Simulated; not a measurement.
# Sb6Ho2, PBE: a self-consistent calculation at fixed positions

Program: an electronic-structure code (development build), plane waves with its own PAW datasets. The cell is a known structure type with other elements put in, then strained and with its atoms displaced. It was generated, and needn't be a real material.

## Input

Lengths are in Å, energies in eV and positions fractional. Keys for the starting density, mixing and convergence are left out.

```yaml
crystal:
  lattice:
    - [6.822816, 0.09968, 0.036572]
    - [-3.325083, 5.782346, -0.024149]
    - [0.026694, -0.004941, 4.822446]
  atoms:
    - { symbol: Sb, position: [0.836187, 0.664403, 0.26775] }
    - { symbol: Sb, position: [0.174709, 0.843387, 0.725763] }
    - { symbol: Sb, position: [0.344562, 0.177379, 0.269826] }
    - { symbol: Sb, position: [0.200227, 0.346022, 0.780705] }
    - { symbol: Sb, position: [0.84662, 0.194108, 0.22054] }
    - { symbol: Sb, position: [0.678053, 0.846294, 0.772484] }
    - { symbol: Ho, position: [0.319421, 0.673904, 0.218986] }
    - { symbol: Ho, position: [0.678858, 0.356823, 0.737011] }
kpoints:
  mp_grid: { grid: [3, 3, 4], shift: [0.0, 0.0, 0.5] }
magnetization:
  spin_polarized: false
scf:
  occupations: { method: fermi_dirac }
  lower_state_search: "off"
hamiltonian:
  pseudopotentials: { kind: paw }
  xc: pbe
basis:
  ecutwfc: 420
```

## Result

- Free energy: -61542.2481 eV per cell, -7692.7810 eV per atom (its zero depends on the PAW datasets)
- Energy extrapolated to zero smearing: -61541.6182 eV per cell
- Valence electrons: 132
- k-points at the start of the run: 18
- Spin: not polarised

Electrons near each atom are the smooth valence density's integral over a sphere (radii in Å: Sb 1.40, Ho 1.40). The spheres may overlap, only waves up to 11 Å⁻¹ are summed, and the values aren't ionic charges.

| Atom | Electrons |
|---|---|
| Sb 1 | 13.18 |
| Sb 2 | 13.17 |
| Sb 3 | 13.17 |
| Sb 4 | 13.19 |
| Sb 5 | 13.16 |
| Sb 6 | 13.13 |
| Ho 7 | 19.11 |
| Ho 8 | 19.12 |

Long-wave Fourier components of the smooth valence density, as its integral over the cell times exp(-iG·r), in electrons:

| h k l | d, Å | Re | Im |
|---|---|---|---|
| 1 0 0 | 5.964 | -4.75 | -1.26 |
| 0 1 0 | 5.830 | -9.25 | 0.06 |
| 1 -1 0 | 5.813 | -6.35 | -3.74 |
| 0 0 1 | 4.822 | 3.49 | 0.17 |
| 1 0 1 | 3.765 | -9.61 | -3.80 |
| 1 0 -1 | 3.735 | 9.05 | 0.90 |
| 1 -1 1 | 3.731 | 7.15 | 16.1 |
| 0 1 -1 | 3.720 | -7.97 | -0.05 |
| 0 1 1 | 3.712 | 5.77 | 0.70 |
| 1 -1 -1 | 3.692 | -8.88 | 6.77 |
| 1 1 0 | 3.421 | 9.81 | -0.56 |
| 2 -1 0 | 3.410 | 9.05 | 1.07 |
| 1 -2 0 | 3.335 | 9.54 | 4.99 |
| 2 0 0 | 2.982 | -45.5 | 4.78 |

This state isn't known to be the ground state.
